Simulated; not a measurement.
# Hf2P2Li2, PBE: a self-consistent calculation at fixed positions

Program: an electronic-structure code (development build), plane waves with its own PAW datasets. The cell is a known structure type with other elements put in, at an estimated volume. It was generated, and needn't be a real material.

## Input

Lengths are in Å, energies in eV and positions fractional. Keys for the starting density, mixing and convergence are left out.

```yaml
crystal:
  lattice:
    - [4.284838, 0.0, 0.0]
    - [0.0, 4.284838, 0.0]
    - [0.0, 0.0, 6.175847]
  atoms:
    - { symbol: Hf, position: [0.0, 0.0, 0.0] }
    - { symbol: Hf, position: [0.5, 0.5, 0.0] }
    - { symbol: P, position: [0.0, 0.5, 0.7638] }
    - { symbol: P, position: [0.5, 0.0, 0.2362] }
    - { symbol: Li, position: [0.0, 0.0, 0.5] }
    - { symbol: Li, position: [0.5, 0.5, 0.5] }
kpoints:
  mp_grid: { grid: [4, 4, 3], shift: [0.5, 0.5, 0.5] }
magnetization:
  spin_polarized: false
scf:
  occupations: { method: fermi_dirac }
  lower_state_search: "off"
hamiltonian:
  pseudopotentials: { kind: paw }
  xc: pbe
basis:
  ecutwfc: 420
```

## Result

- Free energy: -33367.3687 eV per cell, -5561.2281 eV per atom (its zero depends on the PAW datasets)
- Energy extrapolated to zero smearing: -33367.3208 eV per cell
- Valence electrons: 68
- k-points at the start of the run: 6
- Spin: not polarised

Electrons near each atom are the smooth valence density's integral over a sphere (radii in Å: Hf 1.40, P 1.39, Li 1.40). The spheres may overlap, only waves up to 11 Å⁻¹ are summed, and the values aren't ionic charges.

| Atom | Electrons |
|---|---|
| Hf 1 | 24.19 |
| Hf 2 | 24.19 |
| P 3 | 4.80 |
| P 4 | 4.80 |
| Li 5 | 2.66 |
| Li 6 | 2.66 |

Long-wave Fourier components of the smooth valence density, as its integral over the cell times exp(-iG·r), in electrons:

| h k l | d, Å | Re | Im |
|---|---|---|---|
| 0 0 1 | 6.176 | 42.2 | 0.00 |
| 0 1 1 | 3.521 | 0.00 | -4.84 |
| 0 1 -1 | 3.521 | 0.00 | 4.84 |
| 1 0 1 | 3.521 | 0.00 | 4.84 |
| 1 0 -1 | 3.521 | 0.00 | -4.84 |
| 0 0 2 | 3.088 | 35.5 | 0.00 |
| 1 1 0 | 3.030 | 34.8 | 0.00 |
| 1 -1 0 | 3.030 | 34.8 | 0.00 |
| 1 1 1 | 2.720 | 28.7 | 0.00 |
| 1 1 -1 | 2.720 | 28.7 | 0.00 |
| 1 -1 1 | 2.720 | 28.7 | 0.00 |
| 1 -1 -1 | 2.720 | 28.7 | 0.00 |
| 0 1 2 | 2.505 | 0.00 | -0.53 |
| 0 1 -2 | 2.505 | 0.00 | 0.53 |

This state isn't known to be the ground state.
